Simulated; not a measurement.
# TlS2Be, CAM-B3LYP: a self-consistent calculation at fixed positions

Program: an electronic-structure code (development build), plane waves with its own PAW datasets. The cell is a known structure type with other elements put in, at an estimated volume. It was generated, and needn't be a real material.

## Input

Lengths are in Å, energies in eV and positions fractional. Keys for the starting density, mixing and convergence are left out.

```yaml
crystal:
  lattice:
    - [3.471642, 0.0, 0.0]
    - [-1.735821, 3.006532, 0.0]
    - [-1.735821, 1.002174, 7.169628]
  atoms:
    - { symbol: Tl, position: [0.1667, 0.8333, 0.5001] }
    - { symbol: S, position: [0.39, 0.61, 0.17] }
    - { symbol: Be, position: [0.0, 0.0, 0.0] }
    - { symbol: S, position: [0.61, 0.39, 0.83] }
kpoints:
  mp_grid: { grid: [4, 4, 2], shift: [0, 0, 0] }
magnetization:
  spin_polarized: false
scf:
  occupations: { method: fermi_dirac, width: 0.0256 }
hamiltonian:
  pseudopotentials: { kind: paw }
  xc: cam_b3lyp
basis:
  ecutwfc: 420
```

## Result

The hybrid ran on the mesh above. Its free energy and density were then corrected to a 6×6×3 mesh, by adding the change that a BLYP run showed between the two meshes.

- Free energy: -13384.2189 eV per cell, -3346.0547 eV per atom (its zero depends on the PAW datasets)
- Valence electrons: 27
- k-points at the start of the run: 14
- Spin: not polarised

Electrons near each atom are the smooth valence density's integral over a sphere (radii in Å: Tl 1.40, S 1.32, Be 1.31). The spheres may overlap, only waves up to 11 Å⁻¹ are summed, and the values aren't ionic charges.

| Atom | Electrons |
|---|---|
| Tl 1 | 11.19 |
| S 2 | 5.28 |
| Be 3 | 1.81 |
| S 4 | 5.28 |

Long-wave Fourier components of the smooth valence density, as its integral over the cell times exp(-iG·r), in electrons:

| h k l | d, Å | Re | Im |
|---|---|---|---|
| 0 0 1 | 7.170 | -4.74 | 0.01 |
| 0 0 2 | 3.585 | 5.10 | -0.01 |
| 0 1 0 | 2.978 | -0.11 | 5.96 |
| 1 0 0 | 2.978 | -0.11 | -5.96 |
| 1 -1 -1 | 2.978 | -0.11 | 5.97 |
| 0 1 1 | 2.896 | -1.95 | -5.78 |
| 1 0 -1 | 2.896 | -1.95 | 5.78 |
| 1 -1 0 | 2.896 | -1.95 | -5.78 |
| 0 1 -1 | 2.624 | -6.39 | -5.15 |
| 1 0 1 | 2.624 | -6.39 | 5.15 |
| 1 -1 -2 | 2.624 | -6.37 | -5.15 |
| 0 1 2 | 2.464 | 6.17 | 4.73 |
| 1 0 -2 | 2.464 | 6.17 | -4.73 |
| 1 -1 1 | 2.464 | 6.16 | 4.73 |

This state isn't known to be the ground state.
